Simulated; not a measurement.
# SnF2N2H4, PBE: a self-consistent calculation at fixed positions

Program: an electronic-structure code (development build), plane waves with its own PAW datasets. The cell is a slab in vacuum. It was generated, and needn't be a real material.

## Input

Lengths are in Å, energies in eV and positions fractional. Keys for the starting density, mixing and convergence are left out.

```yaml
crystal:
  lattice:
    - [3.166288, 0.0, 0.0]
    - [0.086877, -4.841595, 0.0]
    - [0.0, 0.0, 15.472581]
  atoms:
    - { symbol: Sn, position: [0.464334, 0.284804, 0.30595] }
    - { symbol: F, position: [0.456336, 0.964049, 0.225587] }
    - { symbol: F, position: [0.950318, 0.285157, 0.044286] }
    - { symbol: "N", position: [0.44285, 0.807191, 0.03629] }
    - { symbol: "N", position: [0.956366, 0.444833, 0.233669] }
    - { symbol: H, position: [0.444815, 0.601689, 0.039055] }
    - { symbol: H, position: [0.965384, 0.648016, 0.230835] }
    - { symbol: H, position: [0.453266, 0.873902, 0.100885] }
    - { symbol: H, position: [0.962349, 0.381824, 0.168486] }
kpoints:
  mp_grid: { grid: [6, 4, 1], shift: [0.5, 0.5, 0.0] }
magnetization:
  spin_polarized: false
scf:
  occupations: { method: fermi_dirac }
  lower_state_search: "off"
hamiltonian:
  pseudopotentials: { kind: paw }
  xc: pbe
basis:
  ecutwfc: 420
```

## Result

- Free energy: -8468.8072 eV per cell, -940.9786 eV per atom (its zero depends on the PAW datasets)
- Energy extrapolated to zero smearing: -8468.7417 eV per cell
- Valence electrons: 42
- k-points at the start of the run: 12
- Spin: not polarised

Electrons near each atom are the smooth valence density's integral over a sphere (radii in Å: Sn 1.40, F 0.96, N 1.02, H 0.66). The spheres may overlap, only waves up to 11 Å⁻¹ are summed, and the values aren't ionic charges.

| Atom | Electrons |
|---|---|
| Sn 1 | 12.53 |
| F 2 | 6.71 |
| F 3 | 6.47 |
| N 4 | 4.83 |
| N 5 | 5.41 |
| H 6 | 0.99 |
| H 7 | 1.01 |
| H 8 | 0.90 |
| H 9 | 0.87 |

Long-wave Fourier components of the smooth valence density, as its integral over the cell times exp(-iG·r), in electrons:

| h k l | d, Å | Re | Im |
|---|---|---|---|
| 0 0 1 | 15.473 | 10.8 | -30.1 |
| 0 0 2 | 7.736 | -10.9 | -2.72 |
| 0 0 3 | 5.157 | 12.5 | 7.55 |
| 0 1 0 | 4.842 | -1.13 | -12.1 |
| 0 1 1 | 4.621 | -9.12 | 3.06 |
| 0 1 -1 | 4.621 | 11.2 | 1.28 |
| 0 1 2 | 4.104 | 5.67 | 3.88 |
| 0 1 -2 | 4.104 | -5.16 | 7.88 |
| 0 0 4 | 3.868 | 15.4 | -12.9 |
| 0 1 3 | 3.530 | -0.47 | -8.51 |
| 0 1 -3 | 3.530 | -5.38 | -9.27 |
| 1 0 0 | 3.166 | -8.21 | -2.07 |
| 1 0 1 | 3.102 | 1.65 | 8.98 |
| 1 0 -1 | 3.102 | 5.63 | -7.54 |

This state isn't known to be the ground state.
